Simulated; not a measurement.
# La2Au2Ge2, PBE: a self-consistent calculation at fixed positions

Program: an electronic-structure code (development build), plane waves with its own PAW datasets. The cell is disordered. It was generated, and needn't be a real material.

## Input

Lengths are in Å, energies in eV and positions fractional. Keys for the starting density, mixing and convergence are left out.

```yaml
crystal:
  lattice:
    - [4.608589, 0.622311, 0.270896]
    - [-0.496116, 5.057697, -0.888025]
    - [0.56833, 0.606819, 6.009618]
  atoms:
    - { symbol: La, position: [0.910541, 0.920309, 0.967732] }
    - { symbol: La, position: [0.321086, 0.019864, 0.377117] }
    - { symbol: Au, position: [0.536323, 0.643297, 0.672167] }
    - { symbol: Au, position: [0.055743, 0.398807, 0.748229] }
    - { symbol: Ge, position: [0.327282, 0.496422, 0.127938] }
    - { symbol: Ge, position: [0.805316, 0.420567, 0.24535] }
kpoints:
  mp_grid: { grid: [4, 4, 3], shift: [0.5, 0.0, 0.5] }
magnetization:
  spin_polarized: false
scf:
  occupations: { method: fermi_dirac }
  lower_state_search: "off"
hamiltonian:
  pseudopotentials: { kind: paw }
  xc: pbe
basis:
  ecutwfc: 420
```

## Result

- Free energy: -47390.3732 eV per cell, -7898.3955 eV per atom (its zero depends on the PAW datasets)
- Energy extrapolated to zero smearing: -47390.3087 eV per cell
- Valence electrons: 88
- k-points at the start of the run: 24
- Spin: not polarised

Electrons near each atom are the smooth valence density's integral over a sphere (radii in Å: La 1.40, Au 1.40, Ge 1.40). The spheres may overlap, only waves up to 11 Å⁻¹ are summed, and the values aren't ionic charges.

| Atom | Electrons |
|---|---|
| La 1 | 8.35 |
| La 2 | 8.31 |
| Au 3 | 17.91 |
| Au 4 | 18.00 |
| Ge 5 | 13.07 |
| Ge 6 | 13.04 |

Long-wave Fourier components of the smooth valence density, as the integral over the cell of the density times exp(-iG·r), in electrons:

| h k l | d, Å | Re | Im |
|---|---|---|---|
| 0 0 1 | 5.962 | 3.20 | 5.77 |
| 0 1 0 | 5.138 | -31.5 | -0.39 |
| 1 0 0 | 4.592 | 0.78 | -3.63 |
| 0 1 -1 | 4.071 | 5.28 | 2.55 |
| 1 0 1 | 3.971 | 10.7 | 2.75 |
| 0 1 1 | 3.735 | -10.5 | -6.37 |
| 1 1 0 | 3.494 | -1.06 | -16.5 |
| 1 0 -1 | 3.377 | 6.57 | -5.01 |
| 1 -1 0 | 3.358 | 3.44 | 16.7 |
| 1 -1 1 | 3.178 | -16.3 | 12.8 |
| 1 1 1 | 3.107 | 11.0 | 7.42 |
| 0 0 2 | 2.981 | -24.5 | -14.7 |
| 1 1 -1 | 2.929 | -2.10 | 25.5 |
| 1 -1 -1 | 2.725 | 20.3 | -2.02 |

This state isn't known to be the ground state.
